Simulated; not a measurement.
# Pb2Cl2F2, a composed functional: a self-consistent calculation at fixed positions

Program: an electronic-structure code (development build), plane waves with its own PAW datasets. The cell is strained, with displaced atoms. It was generated, and needn't be a real material.

## Input

Lengths are in Å, energies in eV and positions fractional. Keys for the starting density, mixing and convergence are left out.

```yaml
crystal:
  lattice:
    - [4.119446, 0.027699, 0.027226]
    - [0.027699, 4.099225, -0.037957]
    - [0.047995, -0.066913, 7.235308]
  atoms:
    - { symbol: Pb, position: [0.998114, 0.507655, 0.204658] }
    - { symbol: Pb, position: [0.503606, 0.013484, 0.800569] }
    - { symbol: Cl, position: [0.99357, 0.501373, 0.653536] }
    - { symbol: Cl, position: [0.508783, 0.011087, 0.352942] }
    - { symbol: F, position: [0.504179, 0.500928, 0.0096] }
    - { symbol: F, position: [0.996597, 0.998185, 0.00142] }
kpoints:
  mp_grid: { grid: [5, 5, 3], shift: [0.5, 0.5, 0.0] }
magnetization:
  spin_polarized: false
scf:
  occupations: { method: fermi_dirac }
  lower_state_search: "off"
hamiltonian:
  pseudopotentials: { kind: paw }
  xc: { exchange: slater, correlation: none }
basis:
  ecutwfc: 420
```

## Result

- Free energy: -26307.9111 eV per cell, -4384.6518 eV per atom (its zero depends on the PAW datasets)
- Energy extrapolated to zero smearing: -26307.9111 eV per cell
- Valence electrons: 56
- k-points at the start of the run: 38
- Spin: not polarised

Electrons near each atom are the smooth valence density's integral over a sphere (radii in Å: Pb 1.40, Cl 1.28, F 0.96). The spheres may overlap, only waves up to 11 Å⁻¹ are summed, and the values aren't ionic charges.

| Atom | Electrons |
|---|---|
| Pb 1 | 11.74 |
| Pb 2 | 11.73 |
| Cl 3 | 6.11 |
| Cl 4 | 6.11 |
| F 5 | 6.62 |
| F 6 | 6.62 |

Long-wave Fourier components of the smooth valence density, as its integral over the cell times exp(-iG·r), in electrons:

| h k l | d, Å | Re | Im |
|---|---|---|---|
| 0 0 1 | 7.234 | 13.3 | -0.44 |
| 1 0 0 | 4.119 | 0.01 | 1.09 |
| 0 1 0 | 4.098 | -0.03 | -0.53 |
| 0 0 2 | 3.617 | -5.31 | -0.23 |
| 1 0 1 | 3.600 | -0.15 | -9.13 |
| 0 1 -1 | 3.595 | -0.68 | -9.67 |
| 1 0 -1 | 3.559 | -0.09 | 9.31 |
| 0 1 1 | 3.538 | 0.95 | 9.89 |
| 1 1 0 | 2.925 | -10.3 | 1.34 |
| 1 -1 0 | 2.886 | -10.1 | -1.12 |
| 0 1 -2 | 2.737 | -0.20 | -13.4 |
| 1 0 2 | 2.736 | -0.52 | -12.7 |
| 1 1 -1 | 2.716 | 9.86 | 0.47 |
| 1 1 1 | 2.708 | 9.69 | -0.22 |

This state isn't known to be the ground state.
